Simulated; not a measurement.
# Cl2N2Ti2, PBEsol +U: a self-consistent calculation at fixed positions

Program: an electronic-structure code (development build), plane waves with its own PAW datasets. The cell is strained, with displaced atoms. It was generated, and needn't be a real material.

## Input

Lengths are in Å, energies in eV and positions fractional. Keys for the starting density, mixing and convergence are left out.

```yaml
crystal:
  lattice:
    - [4.03146, -0.045546, -0.026905]
    - [-0.037691, 3.245631, -0.015999]
    - [-0.053326, -0.038318, 7.756061]
  atoms:
    - { symbol: Cl, position: [0.979928, 0.989167, 0.334284] }
    - { symbol: Cl, position: [0.497368, 0.520941, 0.671164] }
    - { symbol: "N", position: [0.006359, 0.991356, 0.947015] }
    - { symbol: "N", position: [0.496954, 0.495251, 0.051786] }
    - { symbol: Ti, position: [0.999907, 0.49618, 0.100524] }
    - { symbol: Ti, position: [0.52337, 0.99683, 0.909101] }
kpoints:
  mp_grid: { grid: [5, 6, 3], shift: [0.0, 0.5, 0.5] }
magnetization:
  spin_polarized: false
scf:
  occupations: { method: fermi_dirac }
  lower_state_search: "off"
hamiltonian:
  pseudopotentials: { kind: paw }
  xc: pbesol
  hubbard:
    projectors: atomic
    sites: [{ species: Ti, l: d, u: 7.27, j: 0.94 }]
basis:
  ecutwfc: 420
```

## Result

- Free energy: -7821.9139 eV per cell, -1303.6523 eV per atom (its zero depends on the PAW datasets)
- Energy extrapolated to zero smearing: -7821.9139 eV per cell
- Valence electrons: 48
- k-points at the start of the run: 45
- Spin: not polarised

Electrons near each atom are the smooth valence density's integral over a sphere (radii in Å: Cl 1.28, N 1.02, Ti 1.40). The spheres may overlap, only waves up to 11 Å⁻¹ are summed, and the values aren't ionic charges.

| Atom | Electrons |
|---|---|
| Cl 1 | 6.24 |
| Cl 2 | 6.23 |
| N 3 | 5.01 |
| N 4 | 5.04 |
| Ti 5 | 11.47 |
| Ti 6 | 11.62 |

Eigenvalues of the Hubbard occupation matrices (for one spin):

- Ti 5 3d: 0.22 0.24 0.26 0.55 0.59
- Ti 6 3d: 0.23 0.25 0.28 0.54 0.60

Long-wave Fourier components of the smooth valence density, as its integral over the cell times exp(-iG·r), in electrons:

| h k l | d, Å | Re | Im |
|---|---|---|---|
| 0 0 1 | 7.755 | 20.6 | -0.37 |
| 1 0 0 | 4.030 | 0.04 | 1.57 |
| 0 0 2 | 3.878 | 7.71 | -0.17 |
| 1 0 -1 | 3.596 | -0.26 | 14.6 |
| 1 0 1 | 3.556 | -0.40 | -13.3 |
| 0 1 0 | 3.245 | 0.02 | 0.86 |
| 0 1 -1 | 3.004 | 0.60 | -4.43 |
| 0 1 1 | 2.983 | -0.36 | 3.89 |
| 1 0 -2 | 2.814 | 0.65 | 3.43 |
| 1 0 2 | 2.775 | -1.80 | -3.25 |
| 0 0 3 | 2.585 | 6.04 | 0.02 |
| 1 -1 0 | 2.556 | -1.06 | 1.42 |
| 0 1 -2 | 2.501 | 1.07 | -19.5 |
| 1 1 0 | 2.500 | -1.27 | 1.00 |

This state isn't known to be the ground state.
